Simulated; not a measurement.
# PdCs2P6, PBE: a self-consistent calculation at fixed positions

Program: an electronic-structure code (development build), plane waves with its own PAW datasets. The cell is a known structure type with other elements put in, at an estimated volume. It was generated, and needn't be a real material.

## Input

Lengths are in Å, energies in eV and positions fractional. Keys for the starting density, mixing and convergence are left out.

```yaml
crystal:
  lattice:
    - [0.0, 4.514687, 4.514687]
    - [4.514687, 0.0, 4.514687]
    - [4.514687, 4.514687, 0.0]
  atoms:
    - { symbol: Pd, position: [0.0, 0.0, 0.0] }
    - { symbol: Cs, position: [0.25, 0.25, 0.25] }
    - { symbol: Cs, position: [0.75, 0.75, 0.75] }
    - { symbol: P, position: [0.77, 0.23, 0.23] }
    - { symbol: P, position: [0.23, 0.77, 0.23] }
    - { symbol: P, position: [0.23, 0.77, 0.77] }
    - { symbol: P, position: [0.77, 0.23, 0.77] }
    - { symbol: P, position: [0.23, 0.23, 0.77] }
    - { symbol: P, position: [0.77, 0.77, 0.23] }
kpoints:
  mp_grid: { grid: [4, 4, 4], shift: [0.0, 0.0, 0.0] }
magnetization:
  spin_polarized: false
scf:
  occupations: { method: fermi_dirac }
  lower_state_search: "off"
hamiltonian:
  pseudopotentials: { kind: paw }
  xc: pbe
basis:
  ecutwfc: 420
```

## Result

- Free energy: -22836.6799 eV per cell, -2537.4089 eV per atom (its zero depends on the PAW datasets)
- Energy extrapolated to zero smearing: -22836.5693 eV per cell
- Valence electrons: 66
- k-points at the start of the run: 8
- Spin: not polarised

Electrons near each atom are the smooth valence density's integral over a sphere (radii in Å: Pd 1.40, Cs 1.40, P 1.39). The spheres may overlap, only waves up to 11 Å⁻¹ are summed, and the values aren't ionic charges.

| Atom | Electrons |
|---|---|
| Pd 1 | 19.26 |
| Cs 2 | 6.82 |
| Cs 3 | 6.82 |
| P 4 | 4.64 |
| P 5 | 4.64 |
| P 6 | 4.64 |
| P 7 | 4.64 |
| P 8 | 4.64 |
| P 9 | 4.64 |

Long-wave Fourier components of the smooth valence density, as its integral over the cell times exp(-iG·r), in electrons:

| h k l | d, Å | Re | Im |
|---|---|---|---|
| 0 0 1 | 5.213 | 17.9 | 0.00 |
| 0 1 0 | 5.213 | 17.9 | 0.00 |
| 1 0 0 | 5.213 | 17.9 | 0.00 |
| 1 1 1 | 5.213 | 17.9 | 0.00 |
| 0 1 1 | 4.515 | 10.2 | 0.00 |
| 1 0 1 | 4.515 | 10.2 | 0.00 |
| 1 1 0 | 4.515 | 10.2 | 0.00 |
| 1 2 1 | 3.192 | 15.1 | 0.00 |
| 2 1 1 | 3.192 | 15.1 | 0.00 |
| 0 1 -1 | 3.192 | 15.1 | 0.00 |
| 1 0 -1 | 3.192 | 15.1 | 0.00 |
| 1 1 2 | 3.192 | 15.1 | 0.00 |
| 1 -1 0 | 3.192 | 15.1 | 0.00 |
| 0 1 2 | 2.723 | 10.3 | 0.00 |

This state isn't known to be the ground state.
